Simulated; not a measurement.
# W4Te8, PBE: a self-consistent calculation at fixed positions

Program: an electronic-structure code (development build), plane waves with its own PAW datasets. The cell is strained, with displaced atoms. It was generated, and needn't be a real material.

## Input

Lengths are in Å, energies in eV and positions fractional. Keys for the starting density, mixing and convergence are left out.

```yaml
crystal:
  lattice:
    - [6.422273, -0.002357, -0.025255]
    - [-0.001312, 3.556935, 0.005653]
    - [-0.056566, 0.022753, 14.405649]
  atoms:
    - { symbol: W, position: [0.543582, 0.026623, 0.978303] }
    - { symbol: W, position: [0.467072, 0.509204, 0.482064] }
    - { symbol: W, position: [0.90737, 0.512302, 0.001295] }
    - { symbol: W, position: [0.095751, 0.987148, 0.50417] }
    - { symbol: Te, position: [0.296234, 0.491777, 0.091832] }
    - { symbol: Te, position: [0.711026, 0.01488, 0.592988] }
    - { symbol: Te, position: [0.342213, 0.976461, 0.342671] }
    - { symbol: Te, position: [0.636355, 0.499124, 0.847678] }
    - { symbol: Te, position: [0.862982, 0.498838, 0.38829] }
    - { symbol: Te, position: [0.160751, 0.999472, 0.880198] }
    - { symbol: Te, position: [0.808098, 0.988411, 0.137026] }
    - { symbol: Te, position: [0.214544, 0.488342, 0.634711] }
kpoints:
  mp_grid: { grid: [3, 5, 2], shift: [0.0, 0.0, 0.5] }
magnetization:
  spin_polarized: false
scf:
  occupations: { method: fermi_dirac }
  lower_state_search: "off"
hamiltonian:
  pseudopotentials: { kind: paw }
  xc: pbe
basis:
  ecutwfc: 420
```

## Result

- Free energy: -97379.4530 eV per cell, -8114.9544 eV per atom (its zero depends on the PAW datasets)
- Energy extrapolated to zero smearing: -97379.4039 eV per cell
- Valence electrons: 184
- k-points at the start of the run: 15
- Spin: not polarised

Electrons near each atom are the smooth valence density's integral over a sphere (radii in Å: W 1.40, Te 1.40). The spheres may overlap, only waves up to 11 Å⁻¹ are summed, and the values aren't ionic charges.

| Atom | Electrons |
|---|---|
| W 1 | 12.39 |
| W 2 | 12.30 |
| W 3 | 12.31 |
| W 4 | 12.37 |
| Te 5 | 14.12 |
| Te 6 | 14.15 |
| Te 7 | 14.14 |
| Te 8 | 14.24 |
| Te 9 | 14.12 |
| Te 10 | 14.08 |
| Te 11 | 14.18 |
| Te 12 | 14.23 |

Long-wave Fourier components of the smooth valence density, as its integral over the cell times exp(-iG·r), in electrons:

| h k l | d, Å | Re | Im |
|---|---|---|---|
| 0 0 1 | 14.405 | -0.27 | 0.82 |
| 0 0 2 | 7.203 | 48.9 | 5.64 |
| 1 0 0 | 6.422 | -2.94 | -2.18 |
| 1 0 -1 | 5.883 | -2.85 | 12.5 |
| 1 0 1 | 5.849 | -0.20 | 6.42 |
| 1 0 -2 | 4.812 | 0.17 | 8.03 |
| 0 0 3 | 4.802 | -1.58 | 1.75 |
| 1 0 2 | 4.775 | 2.33 | -4.10 |
| 1 0 -3 | 3.860 | 0.00 | -3.92 |
| 1 0 3 | 3.831 | 0.23 | -9.82 |
| 0 0 4 | 3.601 | -39.4 | -12.5 |
| 0 1 0 | 3.557 | -0.25 | 0.34 |
| 0 1 1 | 3.456 | 2.84 | -6.49 |
| 0 1 -1 | 3.451 | -2.92 | 3.75 |

This state isn't known to be the ground state.
